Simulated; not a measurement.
# Sn4I4, r2SCAN: a self-consistent calculation at fixed positions

Program: an electronic-structure code (development build), plane waves with its own PAW datasets. The cell is a known structure type with other elements put in, at an estimated volume. It was generated, and needn't be a real material.

## Input

Lengths are in Å, energies in eV and positions fractional. Keys for the starting density, mixing and convergence are left out.

```yaml
crystal:
  lattice:
    - [7.246678, 0.0, 0.0]
    - [8.2e-05, 7.264917, 0.0]
    - [-0.000952, -0.001822, 7.461568]
  atoms:
    - { symbol: Sn, position: [0.25296, 0.25017, 0.25282] }
    - { symbol: Sn, position: [0.74702, 0.75017, 0.24717] }
    - { symbol: Sn, position: [0.24701, 0.74982, 0.75281] }
    - { symbol: Sn, position: [0.75296, 0.24982, 0.7472] }
    - { symbol: I, position: [0.50038, 0.49769, 0.99825] }
    - { symbol: I, position: [0.49965, 0.99769, 0.50174] }
    - { symbol: I, position: [0.99964, 0.50233, 0.49826] }
    - { symbol: I, position: [0.00039, 0.00233, 0.00175] }
kpoints:
  mp_grid: { grid: [3, 3, 3], shift: [0.5, 0.5, 0.0] }
magnetization:
  spin_polarized: false
scf:
  occupations: { method: fermi_dirac }
  lower_state_search: "off"
hamiltonian:
  pseudopotentials: { kind: paw }
  xc: r2scan
basis:
  ecutwfc: 500
```

## Result

- Free energy: -54263.1836 eV per cell, -6782.8979 eV per atom (its zero depends on the PAW datasets)
- Energy extrapolated to zero smearing: -54263.0580 eV per cell
- Valence electrons: 124
- k-points at the start of the run: 14
- Spin: not polarised

Electrons near each atom are the smooth valence density's integral over a sphere (radii in Å: Sn 1.40, I 1.40). The spheres may overlap, only waves up to 11 Å⁻¹ are summed, and the values aren't ionic charges.

| Atom | Electrons |
|---|---|
| Sn 1 | 11.99 |
| Sn 2 | 11.99 |
| Sn 3 | 11.99 |
| Sn 4 | 11.99 |
| I 5 | 15.05 |
| I 6 | 15.05 |
| I 7 | 15.05 |
| I 8 | 15.05 |

Long-wave Fourier components of the smooth valence density, as its integral over the cell times exp(-iG·r), in electrons:

| h k l | d, Å | Re | Im |
|---|---|---|---|
| 1 0 -1 | 5.199 | 0.00 | -0.23 |
| 1 0 1 | 5.198 | 0.00 | 0.23 |
| 1 1 0 | 5.131 | 0.00 | -0.08 |
| 1 -1 0 | 5.131 | 0.00 | -0.08 |
| 1 1 -1 | 4.228 | 51.0 | -40.8 |
| 1 -1 1 | 4.228 | 51.0 | -40.8 |
| 1 -1 -1 | 4.228 | 51.0 | 40.8 |
| 1 1 1 | 4.227 | 51.0 | 40.8 |
| 0 0 2 | 3.731 | 9.44 | 0.00 |
| 0 2 0 | 3.632 | 9.30 | -0.01 |
| 2 0 0 | 3.623 | 9.34 | -0.01 |
| 0 1 -2 | 3.319 | 0.00 | 0.98 |
| 0 1 2 | 3.318 | 0.00 | -0.98 |
| 1 0 -2 | 3.317 | -1.25 | 0.00 |

This state isn't known to be the ground state.
